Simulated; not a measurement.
# Br4Cu4Se4Hg4, PBE: a self-consistent calculation at fixed positions

Program: an electronic-structure code (development build), plane waves with its own PAW datasets. The cell matches entry 1534975 of the Crystallography Open Database, at 0.993 times its volume per atom.

## Input

Lengths are in Å, energies in eV and positions fractional. Keys for the starting density, mixing and convergence are left out.

```yaml
crystal:
  lattice:
    - [10.17855, 0.0, 0.0]
    - [0.0, 4.30251, 0.0]
    - [0.0, 0.0, 9.23563]
  atoms:
    - { symbol: Br, position: [0.25, 0.0, 0.4623] }
    - { symbol: Br, position: [0.75, 0.0, 0.5377] }
    - { symbol: Cu, position: [0.0925, 0.0, 0.2163] }
    - { symbol: Cu, position: [0.4075, 0.0, 0.2163] }
    - { symbol: Cu, position: [0.5925, 0.0, 0.7837] }
    - { symbol: Cu, position: [0.9075, 0.0, 0.7837] }
    - { symbol: Br, position: [0.25, 0.0, 0.0188] }
    - { symbol: Br, position: [0.75, 0.0, 0.9812] }
    - { symbol: Se, position: [0.0078, 0.5, 0.7659] }
    - { symbol: Se, position: [0.4922, 0.5, 0.7659] }
    - { symbol: Se, position: [0.5078, 0.5, 0.2341] }
    - { symbol: Se, position: [0.9922, 0.5, 0.2341] }
    - { symbol: Hg, position: [0.25, 0.5, 0.78217] }
    - { symbol: Hg, position: [0.75, 0.5, 0.21783] }
    - { symbol: Hg, position: [0.0, 0.5, 0.5] }
    - { symbol: Hg, position: [0.5, 0.5, 0.5] }
kpoints:
  mp_grid: { grid: [2, 4, 2], shift: [0.0, 0.0, 0.5] }
magnetization:
  spin_polarized: false
scf:
  occupations: { method: fermi_dirac }
  lower_state_search: "off"
hamiltonian:
  pseudopotentials: { kind: paw }
  xc: pbe
basis:
  ecutwfc: 420
```

## Result

- Free energy: -114767.5738 eV per cell, -7172.9734 eV per atom (its zero depends on the PAW datasets)
- Energy extrapolated to zero smearing: -114767.5724 eV per cell
- Valence electrons: 248
- k-points at the start of the run: 6
- Spin: not polarised

Electrons near each atom are the smooth valence density's integral over a sphere (radii in Å: Br 1.40, Cu 1.40, Se 1.40, Hg 1.40). The spheres may overlap, only waves up to 11 Å⁻¹ are summed, and the values aren't ionic charges.

| Atom | Electrons |
|---|---|
| Br 1 | 6.01 |
| Br 2 | 6.01 |
| Cu 3 | 18.51 |
| Cu 4 | 18.51 |
| Cu 5 | 18.51 |
| Cu 6 | 18.51 |
| Br 7 | 6.14 |
| Br 8 | 6.14 |
| Se 9 | 15.21 |
| Se 10 | 15.21 |
| Se 11 | 15.21 |
| Se 12 | 15.21 |
| Hg 13 | 18.63 |
| Hg 14 | 18.63 |
| Hg 15 | 18.61 |
| Hg 16 | 18.61 |

Long-wave Fourier components of the smooth valence density, as its integral over the cell times exp(-iG·r), in electrons:

| h k l | d, Å | Re | Im |
|---|---|---|---|
| 0 0 1 | 9.236 | -8.39 | 0.00 |
| 1 0 1 | 6.840 | -4.48 | 0.00 |
| 1 0 -1 | 6.840 | 4.48 | 0.00 |
| 2 0 0 | 5.089 | 61.2 | 0.00 |
| 0 0 2 | 4.618 | -92.7 | 0.00 |
| 2 0 1 | 4.457 | -27.3 | 0.00 |
| 2 0 -1 | 4.457 | -27.3 | 0.00 |
| 0 1 0 | 4.303 | -30.1 | 0.00 |
| 1 0 2 | 4.205 | -0.19 | 0.00 |
| 1 0 -2 | 4.205 | 0.19 | 0.00 |
| 0 1 1 | 3.900 | 32.5 | 0.00 |
| 0 1 -1 | 3.900 | 32.5 | 0.00 |
| 1 1 1 | 3.642 | -66.8 | 0.00 |
| 1 1 -1 | 3.642 | 66.8 | 0.00 |

This state isn't known to be the ground state.
